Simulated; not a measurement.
# Tl4HgP2, PBE: a self-consistent calculation at fixed positions

Program: an electronic-structure code (development build), plane waves with its own PAW datasets. The cell is a known structure type with other elements put in, at an estimated volume. It was generated, and needn't be a real material.

## Input

Lengths are in Å, energies in eV and positions fractional. Keys for the starting density, mixing and convergence are left out.

```yaml
crystal:
  lattice:
    - [2.664679, 4.615359, 0.0]
    - [-2.664679, 4.615359, 0.0]
    - [0.0, -3.076903, 8.450599]
  atoms:
    - { symbol: Tl, position: [0.3891, 0.3891, 0.1673] }
    - { symbol: Tl, position: [0.6109, 0.6109, 0.8327] }
    - { symbol: Hg, position: [0.0, 0.0, 0.0] }
    - { symbol: P, position: [0.0883, 0.0883, 0.2649] }
    - { symbol: P, position: [0.9117, 0.9117, 0.7351] }
    - { symbol: Tl, position: [0.208, 0.208, 0.624] }
    - { symbol: Tl, position: [0.792, 0.792, 0.376] }
kpoints:
  mp_grid: { grid: [4, 4, 2], shift: [0.5, 0.5, 0.5] }
magnetization:
  spin_polarized: false
scf:
  occupations: { method: cold, width: 0.0419 }
  lower_state_search: "off"
hamiltonian:
  pseudopotentials: { kind: paw }
  xc: pbe
basis:
  ecutwfc: 420
```

## Result

- Free energy: -61099.8191 eV per cell, -8728.5456 eV per atom (its zero depends on the PAW datasets)
- Energy extrapolated to zero smearing: -61099.8191 eV per cell
- Valence electrons: 82
- k-points at the start of the run: 10
- Spin: not polarised

Electrons near each atom are the smooth valence density's integral over a sphere (radii in Å: Tl 1.40, Hg 1.40, P 1.39). The spheres may overlap, only waves up to 11 Å⁻¹ are summed, and the values aren't ionic charges.

| Atom | Electrons |
|---|---|
| Tl 1 | 11.20 |
| Tl 2 | 11.20 |
| Hg 3 | 18.93 |
| P 4 | 4.50 |
| P 5 | 4.50 |
| Tl 6 | 11.19 |
| Tl 7 | 11.19 |

Long-wave Fourier components of the smooth valence density, as its integral over the cell times exp(-iG·r), in electrons:

| h k l | d, Å | Re | Im |
|---|---|---|---|
| 0 0 1 | 8.451 | 12.8 | 0.00 |
| 0 1 0 | 4.541 | 11.9 | 0.00 |
| 1 0 0 | 4.541 | 11.9 | 0.00 |
| 1 1 -1 | 4.541 | 11.9 | 0.00 |
| 0 1 -1 | 4.337 | 5.63 | 0.00 |
| 1 1 0 | 4.337 | 5.63 | 0.00 |
| 1 0 -1 | 4.337 | 5.63 | 0.00 |
| 0 0 2 | 4.225 | 0.34 | 0.00 |
| 0 1 1 | 3.731 | 3.82 | 0.00 |
| 1 1 -2 | 3.731 | 3.83 | 0.00 |
| 1 0 1 | 3.731 | 3.82 | 0.00 |
| 0 1 -2 | 3.413 | 39.4 | 0.00 |
| 1 0 -2 | 3.413 | 39.4 | 0.00 |
| 1 1 1 | 3.413 | 39.4 | 0.00 |

This state isn't known to be the ground state.
